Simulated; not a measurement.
# S8Sc4Mn2, PBE: a self-consistent calculation at fixed positions

Program: an electronic-structure code (development build), plane waves with its own PAW datasets. The cell is strained, with displaced atoms. It was generated, and needn't be a real material.

## Input

Lengths are in Å, energies in eV and positions fractional. Keys for the starting density, mixing and convergence are left out.

```yaml
crystal:
  lattice:
    - [-0.03702, 5.077967, 5.183157]
    - [5.132198, -0.011956, 5.158093]
    - [5.215694, 5.1364, -0.095453]
  atoms:
    - { symbol: S, position: [0.269108, 0.281255, 0.25039] }
    - { symbol: S, position: [0.260189, 0.729951, 0.753791] }
    - { symbol: S, position: [0.262852, 0.263149, 0.714825] }
    - { symbol: S, position: [0.750545, 0.251467, 0.742235] }
    - { symbol: S, position: [0.738882, 0.263422, 0.241361] }
    - { symbol: S, position: [0.718839, 0.748525, 0.752387] }
    - { symbol: S, position: [0.25169, 0.727674, 0.256771] }
    - { symbol: S, position: [0.754012, 0.746083, 0.244112] }
    - { symbol: Sc, position: [0.502158, 0.516768, 0.496467] }
    - { symbol: Sc, position: [0.954705, 0.522925, 0.492694] }
    - { symbol: Sc, position: [0.510339, 0.496371, 0.020445] }
    - { symbol: Sc, position: [0.511355, 0.998673, 0.490406] }
    - { symbol: Mn, position: [0.080253, 0.146946, 0.114158] }
    - { symbol: Mn, position: [0.887477, 0.882023, 0.888242] }
kpoints:
  mp_grid: { grid: [3, 3, 3], shift: [0.0, 0.5, 0.5] }
magnetization:
  spin_polarized: false
scf:
  occupations: { method: fermi_dirac }
  lower_state_search: "off"
hamiltonian:
  pseudopotentials: { kind: paw }
  xc: pbe
basis:
  ecutwfc: 420
```

## Result

- Free energy: -23572.1118 eV per cell, -1683.7223 eV per atom (its zero depends on the PAW datasets)
- Energy extrapolated to zero smearing: -23571.7821 eV per cell
- Valence electrons: 122
- k-points at the start of the run: 14
- Spin: not polarised

Electrons near each atom are the smooth valence density's integral over a sphere (radii in Å: S 1.32, Sc 1.40, Mn 1.40). The spheres may overlap, only waves up to 11 Å⁻¹ are summed, and the values aren't ionic charges.

| Atom | Electrons |
|---|---|
| S 1 | 5.44 |
| S 2 | 5.46 |
| S 3 | 5.37 |
| S 4 | 5.50 |
| S 5 | 5.72 |
| S 6 | 5.48 |
| S 7 | 5.43 |
| S 8 | 5.63 |
| Sc 9 | 9.75 |
| Sc 10 | 9.79 |
| Sc 11 | 9.95 |
| Sc 12 | 9.72 |
| Mn 13 | 14.41 |
| Mn 14 | 14.63 |

Long-wave Fourier components of the smooth valence density, as its integral over the cell times exp(-iG·r), in electrons:

| h k l | d, Å | Re | Im |
|---|---|---|---|
| 0 0 1 | 6.065 | 0.96 | -2.59 |
| 1 0 0 | 5.974 | 0.67 | 6.03 |
| 0 1 0 | 5.938 | -3.59 | 0.54 |
| 1 1 1 | 5.919 | 6.37 | 0.80 |
| 1 1 0 | 5.217 | 3.79 | -0.01 |
| 0 1 1 | 5.191 | 0.78 | 0.85 |
| 1 0 1 | 5.113 | 7.04 | 0.08 |
| 1 0 -1 | 3.723 | 23.0 | 0.67 |
| 0 1 -1 | 3.676 | 22.7 | -4.89 |
| 1 1 2 | 3.659 | -22.4 | -4.87 |
| 1 2 1 | 3.638 | -23.1 | 0.64 |
| 2 1 1 | 3.627 | -22.2 | 2.37 |
| 1 -1 0 | 3.627 | 22.6 | 3.21 |
| 1 1 -1 | 3.173 | 28.4 | 1.49 |

This state isn't known to be the ground state.
